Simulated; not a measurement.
# HgC4F6, PBE: a self-consistent calculation at fixed positions

Program: an electronic-structure code (development build), plane waves with its own PAW datasets. The cell matches entry 4322527 of the Crystallography Open Database, at 0.982 times its volume per atom.

## Input

Lengths are in Å, energies in eV and positions fractional. Keys for the starting density, mixing and convergence are left out.

```yaml
crystal:
  lattice:
    - [4.925191, 0.0, 0.0]
    - [-1.680955, 5.443737, 0.0]
    - [-2.10227, -2.322114, 5.528537]
  atoms:
    - { symbol: Hg, position: [0.0, 0.0, 0.0] }
    - { symbol: C, position: [0.211, 0.131, 0.8091] }
    - { symbol: C, position: [0.789, 0.869, 0.1909] }
    - { symbol: F, position: [0.3881, 0.0127, 0.7443] }
    - { symbol: F, position: [0.6119, 0.9873, 0.2557] }
    - { symbol: C, position: [0.192, 0.324, 0.7372] }
    - { symbol: C, position: [0.808, 0.676, 0.2628] }
    - { symbol: F, position: [0.3306, 0.4104, 0.617] }
    - { symbol: F, position: [0.6694, 0.5896, 0.383] }
    - { symbol: F, position: [0.028, 0.4587, 0.7829] }
    - { symbol: F, position: [0.972, 0.5413, 0.2171] }
kpoints:
  mp_grid: { grid: [4, 4, 3], shift: [0.0, 0.5, 0.5] }
magnetization:
  spin_polarized: false
scf:
  occupations: { method: fermi_dirac }
  lower_state_search: "off"
hamiltonian:
  pseudopotentials: { kind: paw }
  xc: pbe
basis:
  ecutwfc: 420
```

## Result

- Free energy: -19659.2118 eV per cell, -1787.2011 eV per atom (its zero depends on the PAW datasets)
- Energy extrapolated to zero smearing: -19659.2118 eV per cell
- Valence electrons: 78
- k-points at the start of the run: 24
- Spin: not polarised

Electrons near each atom are the smooth valence density's integral over a sphere (radii in Å: Hg 1.40, C 1.06, F 0.96). The spheres may overlap, only waves up to 11 Å⁻¹ are summed, and the values aren't ionic charges.

| Atom | Electrons |
|---|---|
| Hg 1 | 18.95 |
| C 2 | 4.94 |
| C 3 | 4.94 |
| F 4 | 6.84 |
| F 5 | 6.84 |
| C 6 | 5.79 |
| C 7 | 5.79 |
| F 8 | 6.92 |
| F 9 | 6.92 |
| F 10 | 6.87 |
| F 11 | 6.87 |

Long-wave Fourier components of the smooth valence density, as its integral over the cell times exp(-iG·r), in electrons:

| h k l | d, Å | Re | Im |
|---|---|---|---|
| 0 0 1 | 5.529 | 11.6 | 0.00 |
| 0 1 0 | 5.019 | 7.93 | 0.00 |
| 0 1 -1 | 4.740 | 4.52 | 0.00 |
| 1 0 -1 | 4.422 | -4.76 | 0.00 |
| 1 0 0 | 4.231 | 15.7 | 0.00 |
| 1 -1 0 | 4.205 | 15.5 | 0.00 |
| 1 -1 -1 | 3.541 | 7.90 | 0.00 |
| 1 -1 1 | 3.181 | 4.04 | 0.00 |
| 0 1 1 | 3.157 | 33.5 | 0.00 |
| 1 1 -1 | 3.132 | 7.41 | 0.00 |
| 1 0 -2 | 2.990 | 14.6 | 0.00 |
| 0 1 -2 | 2.952 | 12.6 | 0.00 |
| 1 0 1 | 2.817 | 40.2 | 0.00 |
| 0 0 2 | 2.764 | -13.7 | 0.00 |

This state isn't known to be the ground state.
